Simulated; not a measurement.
# Fe4As4S4, r2SCAN +U: a self-consistent calculation at fixed positions

Program: an electronic-structure code (development build), plane waves with its own PAW datasets. The cell is a crystal's, with a point defect. It was generated, and needn't be a real material.

## Input

Lengths are in Å, energies in eV and positions fractional. Keys for the starting density, mixing and convergence are left out.

```yaml
crystal:
  lattice:
    - [-4.86328, -0.054168, 3.277922]
    - [-0.029227, -5.682905, 0.052048]
    - [4.884988, -0.004974, 3.310078]
  atoms:
    - { symbol: Fe, position: [0.267134, 0.00274, 0.295911] }
    - { symbol: Fe, position: [0.716537, 0.985482, 0.72789] }
    - { symbol: As, position: [0.719688, 0.508009, 0.223309] }
    - { symbol: Fe, position: [0.279031, 0.517531, 0.780558] }
    - { symbol: As, position: [0.845282, 0.868968, 0.141879] }
    - { symbol: As, position: [0.137605, 0.142918, 0.852282] }
    - { symbol: As, position: [0.143023, 0.37721, 0.352886] }
    - { symbol: Fe, position: [0.849143, 0.623719, 0.655346] }
    - { symbol: S, position: [0.320753, 0.858022, 0.650632] }
    - { symbol: S, position: [0.659157, 0.122586, 0.331823] }
    - { symbol: S, position: [0.669577, 0.360774, 0.833501] }
    - { symbol: S, position: [0.328273, 0.638185, 0.17445] }
kpoints:
  mp_grid: { grid: [4, 3, 4], shift: [0.0, 0.0, 0.0] }
magnetization:
  spin_polarized: false
scf:
  occupations: { method: fermi_dirac, width: 0.0367 }
  lower_state_search: "off"
hamiltonian:
  pseudopotentials: { kind: paw }
  xc: r2scan
  hubbard:
    projectors: all-electron-ortho-atomic
    sites: [{ species: Fe, l: d, u_eff: 3.81 }]
basis:
  ecutwfc: 500
```

## Result

- Free energy: -41009.4262 eV per cell, -3417.4522 eV per atom (its zero depends on the PAW datasets)
- Energy extrapolated to zero smearing: -41009.4118 eV per cell
- Valence electrons: 148
- k-points at the start of the run: 26
- Spin: not polarised

Electrons near each atom are the smooth valence density's integral over a sphere (radii in Å: Fe 1.40, As 1.40, S 1.32). The spheres may overlap, only waves up to 11 Å⁻¹ are summed, and the values aren't ionic charges.

| Atom | Electrons |
|---|---|
| Fe 1 | 16.31 |
| Fe 2 | 16.16 |
| As 3 | 14.61 |
| Fe 4 | 16.23 |
| As 5 | 14.38 |
| As 6 | 14.09 |
| As 7 | 14.34 |
| Fe 8 | 15.60 |
| S 9 | 5.64 |
| S 10 | 5.50 |
| S 11 | 5.54 |
| S 12 | 5.58 |

Eigenvalues of the Hubbard occupation matrices (for one spin):

- Fe 1 3d: 0.34 0.39 0.90 0.93 0.93
- Fe 2 3d: 0.35 0.37 0.90 0.93 0.94
- Fe 4 3d: 0.33 0.37 0.91 0.93 0.95
- Fe 8 3d: 0.20 0.35 0.92 0.96 0.98

Long-wave Fourier components of the smooth valence density, as its integral over the cell times exp(-iG·r), in electrons:

| h k l | d, Å | Re | Im |
|---|---|---|---|
| 0 1 0 | 5.682 | -0.87 | 3.90 |
| 0 0 1 | 5.475 | -1.56 | 3.14 |
| 1 0 0 | 5.441 | 13.7 | 0.26 |
| 1 0 -1 | 4.874 | 3.27 | 2.25 |
| 1 1 0 | 3.971 | -19.8 | 0.01 |
| 0 1 1 | 3.961 | 2.92 | -3.30 |
| 0 1 -1 | 3.924 | 6.75 | 2.14 |
| 1 -1 0 | 3.890 | 17.5 | 2.59 |
| 1 1 -1 | 3.718 | 35.0 | 3.96 |
| 1 -1 -1 | 3.681 | 36.2 | 4.74 |
| 1 0 1 | 3.293 | -2.88 | 2.17 |
| 1 0 -2 | 2.922 | -37.8 | -1.22 |
| 2 0 -1 | 2.906 | 3.47 | 0.74 |
| 1 1 1 | 2.872 | -6.54 | 1.97 |

This state isn't known to be the ground state.
